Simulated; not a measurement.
# Sn2Se6Lu4, PBE with spin-orbit coupling: a self-consistent calculation at fixed positions

Program: an electronic-structure code (development build), plane waves with its own PAW datasets. The cell is a known structure type with other elements put in, then strained and with its atoms displaced. It was generated, and needn't be a real material.

## Input

Lengths are in Å, energies in eV and positions fractional. Keys for the starting density, mixing and convergence are left out.

```yaml
crystal:
  lattice:
    - [-0.046427, 7.695978, -0.104187]
    - [6.85762, -3.888284, 0.054778]
    - [4.359965, 0.070501, -7.121445]
  atoms:
    - { symbol: Sn, position: [0.148736, 0.48047, 0.83488] }
    - { symbol: Sn, position: [0.319996, 0.476824, 0.353174] }
    - { symbol: Se, position: [0.189388, 0.218226, 0.722867] }
    - { symbol: Se, position: [0.039291, 0.209652, 0.223846] }
    - { symbol: Se, position: [0.544511, 0.878333, 0.716007] }
    - { symbol: Se, position: [0.327303, 0.858998, 0.213805] }
    - { symbol: Se, position: [0.85456, 0.540744, 0.743682] }
    - { symbol: Se, position: [0.672221, 0.52132, 0.260462] }
    - { symbol: Lu, position: [0.50706, 0.115882, 0.832922] }
    - { symbol: Lu, position: [0.618615, 0.117101, 0.333249] }
    - { symbol: Lu, position: [0.776363, 0.735172, 0.896848] }
    - { symbol: Lu, position: [0.968051, 0.74431, 0.401794] }
kpoints:
  mp_grid: { grid: [3, 3, 3], shift: [0.5, 0.5, 0.0] }
magnetization:
  noncollinear: true
  spin_orbit: true
scf:
  occupations: { method: cold, width: 0.0185 }
hamiltonian:
  pseudopotentials: { kind: paw_fr }
  xc: pbe
basis:
  ecutwfc: 420
```

## Result

- Free energy: -103873.7714 eV per cell, -8656.1476 eV per atom (its zero depends on the PAW datasets)
- Energy extrapolated to zero smearing: -103873.7714 eV per cell
- Valence electrons: 224
- k-points at the start of the run: 14
- Spin: spinor wavefunctions, with every site's spin moment under 0.01 μB

Electrons near each atom are the smooth valence density's integral over a sphere (radii in Å: Sn 1.40, Se 1.40, Lu 1.40). The spheres may overlap, only waves up to 11 Å⁻¹ are summed, and the values aren't ionic charges.

| Atom | Electrons |
|---|---|
| Sn 1 | 12.23 |
| Sn 2 | 12.27 |
| Se 3 | 15.03 |
| Se 4 | 14.99 |
| Se 5 | 15.23 |
| Se 6 | 15.22 |
| Se 7 | 15.37 |
| Se 8 | 15.26 |
| Lu 9 | 22.86 |
| Lu 10 | 22.79 |
| Lu 11 | 22.90 |
| Lu 12 | 22.98 |

Long-wave Fourier components of the smooth valence density, as its integral over the cell times exp(-iG·r), in electrons:

| h k l | d, Å | Re | Im |
|---|---|---|---|
| 0 0 1 | 7.121 | -3.11 | 1.44 |
| 1 -1 0 | 6.494 | -11.2 | -21.4 |
| 0 1 1 | 6.455 | 0.42 | -0.47 |
| 1 0 0 | 6.351 | -10.3 | 20.6 |
| 0 1 0 | 5.829 | 4.49 | 10.0 |
| 1 0 1 | 5.684 | -12.2 | -0.32 |
| 1 -1 -1 | 5.604 | 7.79 | 0.36 |
| 1 -1 1 | 4.263 | 4.95 | 9.36 |
| 0 1 2 | 4.152 | -16.7 | 22.7 |
| 1 0 -1 | 4.149 | -3.98 | 9.75 |
| 1 -2 -1 | 3.938 | 12.7 | -76.3 |
| 1 1 1 | 3.900 | -16.5 | -88.6 |
| 2 -1 0 | 3.847 | 87.0 | -2.79 |
| 0 1 -1 | 3.668 | 2.27 | 0.54 |

This state isn't known to be the ground state.
